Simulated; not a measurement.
# NiMn3N, a composed functional: a self-consistent calculation at fixed positions

Program: an electronic-structure code (development build), plane waves with its own PAW datasets. The cell is strained, with displaced atoms. It was generated, and needn't be a real material.

## Input

Lengths are in Å, energies in eV and positions fractional. Keys for the starting density, mixing and convergence are left out.

```yaml
crystal:
  lattice:
    - [3.798384, 0.003388, -0.020481]
    - [0.003388, 3.788783, -0.008116]
    - [-0.020481, -0.008116, 3.758717]
  atoms:
    - { symbol: Ni, position: [0.991235, 0.010083, 0.017486], spin: 2.0 }
    - { symbol: Mn, position: [0.005609, 0.498989, 0.475456], spin: -4.5 }
    - { symbol: Mn, position: [0.491621, 0.983329, 0.49233], spin: 4.5 }
    - { symbol: Mn, position: [0.500166, 0.536478, 0.982452], spin: -4.5 }
    - { symbol: "N", position: [0.482395, 0.495865, 0.503935] }
kpoints:
  mp_grid: { grid: [3, 3, 3], shift: [0, 0, 0] }
magnetization:
  spin_polarized: true
scf:
  occupations: { method: fermi_dirac }
hamiltonian:
  pseudopotentials: { kind: paw }
  xc: { preset: r2scan0, exx: 0.089 }
basis:
  ecutwfc: 500
```

## Result

The hybrid ran on the mesh above. Its free energy and density were then corrected to a 5×5×5 mesh, by adding the change that an r2SCAN run showed between the two meshes.

- Free energy: -17940.0555 eV per cell, -3588.0111 eV per atom (its zero depends on the PAW datasets)
- Valence electrons: 68
- k-points at the start of the run: 14
- Spin: collinear
- Total spin moment of the cell: about -3.8 μB

Electrons near each atom are the smooth valence density's integral over a sphere (radii in Å: Ni 1.38, Mn 1.40, N 1.02). The spheres may overlap, only waves up to 11 Å⁻¹ are summed, and the values aren't ionic charges. The spin moments are the program's own, from other spheres that don't overlap.

| Atom | Electrons | Spin moment, μB |
|---|---|---|
| Ni 1 | 17.81 | -0.46 |
| Mn 2 | 15.19 | -3.03 |
| Mn 3 | 15.19 | 2.96 |
| Mn 4 | 15.26 | -3.00 |
| N 5 | 5.49 | 0.02 |

Long-wave Fourier components of the smooth valence density, as the integral over the cell of the density times exp(-iG·r), in electrons:

| h k l | d, Å | Re | Im |
|---|---|---|---|
| 1 0 0 | 3.798 | -0.52 | -0.63 |
| 0 1 0 | 3.789 | -0.37 | 2.78 |
| 0 0 1 | 3.759 | -0.51 | -2.63 |
| 1 0 -1 | 2.686 | 6.34 | 5.53 |
| 1 1 0 | 2.685 | 6.17 | -3.11 |
| 1 -1 0 | 2.680 | 6.00 | 4.89 |
| 0 1 -1 | 2.674 | 6.77 | 2.03 |
| 0 1 1 | 2.663 | 6.17 | -1.02 |
| 1 0 1 | 2.657 | 6.33 | -1.67 |
| 1 1 -1 | 2.196 | 32.7 | -2.60 |
| 1 -1 -1 | 2.187 | 32.7 | 0.81 |
| 1 -1 1 | 2.177 | 32.6 | 3.52 |
| 1 1 1 | 2.174 | 32.7 | 0.11 |
| 2 0 0 | 1.899 | 33.2 | 1.77 |

This state isn't known to be the ground state. The atoms' spin moments are those before the correction to the finer mesh.
